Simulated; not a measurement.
# Pr2Rh6B4, PBE: a self-consistent calculation at fixed positions

Program: an electronic-structure code (development build), plane waves with its own PAW datasets. The cell is disordered. It was generated, and needn't be a real material.

## Input

Lengths are in Å, energies in eV and positions fractional. Keys for the starting density, mixing and convergence are left out.

```yaml
crystal:
  lattice:
    - [4.983905, 0.332871, 0.22138]
    - [1.615502, 6.112513, 0.660441]
    - [0.567868, -0.132928, 5.728476]
  atoms:
    - { symbol: Pr, position: [0.135581, 0.248507, 0.668671] }
    - { symbol: Pr, position: [0.368711, 0.968616, 0.216108] }
    - { symbol: Rh, position: [0.185039, 0.682448, 0.598595] }
    - { symbol: Rh, position: [0.598687, 0.25001, 0.894261] }
    - { symbol: Rh, position: [0.950516, 0.402566, 0.125963] }
    - { symbol: Rh, position: [0.369004, 0.52699, 0.189986] }
    - { symbol: Rh, position: [0.676822, 0.234368, 0.440506] }
    - { symbol: Rh, position: [0.699971, 0.60619, 0.487219] }
    - { symbol: B, position: [0.110694, 0.902058, 0.904377] }
    - { symbol: B, position: [0.869556, 0.764623, 0.063115] }
    - { symbol: B, position: [0.866566, 0.044126, 0.141111] }
    - { symbol: B, position: [0.842217, 0.886752, 0.415913] }
kpoints:
  mp_grid: { grid: [4, 3, 3], shift: [0.5, 0.0, 0.0] }
magnetization:
  spin_polarized: false
scf:
  occupations: { method: fermi_dirac }
  lower_state_search: "off"
hamiltonian:
  pseudopotentials: { kind: paw }
  xc: pbe
basis:
  ecutwfc: 420
```

## Result

- Free energy: -52907.8926 eV per cell, -4408.9910 eV per atom (its zero depends on the PAW datasets)
- Energy extrapolated to zero smearing: -52907.5615 eV per cell
- Valence electrons: 140
- k-points at the start of the run: 18
- Spin: not polarised

Electrons near each atom are the smooth valence density's integral over a sphere (radii in Å: Pr 1.40, Rh 1.40, B 1.15). The spheres may overlap, only waves up to 11 Å⁻¹ are summed, and the values aren't ionic charges.

| Atom | Electrons |
|---|---|
| Pr 1 | 10.76 |
| Pr 2 | 10.81 |
| Rh 3 | 16.44 |
| Rh 4 | 16.48 |
| Rh 5 | 16.55 |
| Rh 6 | 16.46 |
| Rh 7 | 16.85 |
| Rh 8 | 16.61 |
| B 9 | 2.91 |
| B 10 | 2.82 |
| B 11 | 3.36 |
| B 12 | 3.08 |

Long-wave Fourier components of the smooth valence density, as the integral over the cell of the density times exp(-iG·r), in electrons:

| h k l | d, Å | Re | Im |
|---|---|---|---|
| 0 1 0 | 6.006 | -26.9 | -16.5 |
| 0 0 1 | 5.689 | -12.1 | -16.8 |
| 1 0 0 | 4.703 | -6.90 | 5.44 |
| 1 1 0 | 4.434 | 17.8 | 4.54 |
| 0 1 1 | 4.271 | 7.11 | -7.26 |
| 0 1 -1 | 4.002 | 1.70 | -22.7 |
| 1 0 1 | 3.845 | 4.92 | -0.08 |
| 1 1 1 | 3.794 | -14.8 | 4.33 |
| 1 0 -1 | 3.439 | -2.68 | -12.0 |
| 1 1 -1 | 3.261 | 4.25 | 1.31 |
| 1 -1 0 | 3.244 | -20.4 | -6.62 |
| 0 2 0 | 3.003 | -12.0 | -9.76 |
| 1 2 0 | 2.989 | -0.01 | 0.03 |
| 1 -1 1 | 2.872 | 6.07 | 5.26 |

This state isn't known to be the ground state. Spin polarisation was switched off, and a magnetic state may lie much lower.
